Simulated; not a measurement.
# Yb3Li3Na3, PBE: a self-consistent calculation at fixed positions

Program: an electronic-structure code (development build), plane waves with its own PAW datasets. The cell is a known structure type with other elements put in, at an estimated volume. It was generated, and needn't be a real material.

## Input

Lengths are in Å, energies in eV and positions fractional. Keys for the starting density, mixing and convergence are left out.

```yaml
crystal:
  lattice:
    - [2.32768889, 4.03167185, 0.0]
    - [-2.32768889, 4.03167185, 0.0]
    - [0.0, 0.0, 10.33781506]
  atoms:
    - { symbol: Yb, position: [0.0, 0.0, 0.3334] }
    - { symbol: Yb, position: [0.0, 0.0, 0.6666] }
    - { symbol: Yb, position: [0.0, 0.0, 0.0] }
    - { symbol: Li, position: [0.3333, 0.3334, 0.196] }
    - { symbol: Li, position: [0.3334, 0.3333, 0.804] }
    - { symbol: Li, position: [0.6667, 0.6666, 0.5] }
    - { symbol: Na, position: [0.6667, 0.6666, 0.1544] }
    - { symbol: Na, position: [0.6666, 0.6667, 0.8456] }
    - { symbol: Na, position: [0.3333, 0.3334, 0.5] }
kpoints:
  mp_grid: { grid: [5, 5, 2], shift: [0.0, 0.0, 0.5] }
magnetization:
  spin_polarized: true
scf:
  occupations: { method: fermi_dirac }
hamiltonian:
  pseudopotentials: { kind: paw }
  xc: pbe
basis:
  ecutwfc: 420
```

## Result

- Free energy: -46454.1738 eV per cell, -5161.5749 eV per atom (its zero depends on the PAW datasets)
- Energy extrapolated to zero smearing: -46453.9978 eV per cell
- Valence electrons: 108
- k-points at the start of the run: 25
- Spin: collinear, with every site's spin moment under 0.01 μB

Electrons near each atom are the smooth valence density's integral over a sphere (radii in Å: Yb 1.40, Li 1.40, Na 1.40). The spheres may overlap, only waves up to 11 Å⁻¹ are summed, and the values aren't ionic charges.

| Atom | Electrons |
|---|---|
| Yb 1 | 22.07 |
| Yb 2 | 22.07 |
| Yb 3 | 22.05 |
| Li 4 | 2.76 |
| Li 5 | 2.76 |
| Li 6 | 2.75 |
| Na 7 | 8.55 |
| Na 8 | 8.55 |
| Na 9 | 8.56 |

Long-wave Fourier components of the smooth valence density, as its integral over the cell times exp(-iG·r), in electrons:

| h k l | d, Å | Re | Im |
|---|---|---|---|
| 0 0 1 | 10.338 | 0.16 | 0.00 |
| 0 0 2 | 5.169 | 0.84 | 0.00 |
| 0 1 0 | 4.032 | 42.4 | 4.48 |
| 1 0 0 | 4.032 | 42.4 | 4.48 |
| 1 1 0 | 4.032 | 42.5 | -4.48 |
| 0 1 1 | 3.756 | -0.12 | 10.2 |
| 0 1 -1 | 3.756 | -0.12 | 10.2 |
| 1 0 1 | 3.756 | -0.13 | 10.2 |
| 1 0 -1 | 3.756 | -0.13 | 10.3 |
| 1 1 1 | 3.756 | -0.13 | -10.2 |
| 1 1 -1 | 3.756 | -0.13 | -10.2 |
| 0 0 3 | 3.446 | 27.0 | 0.00 |
| 0 1 2 | 3.179 | -0.40 | -5.97 |
| 0 1 -2 | 3.179 | -0.39 | -5.98 |

This state isn't known to be the ground state.
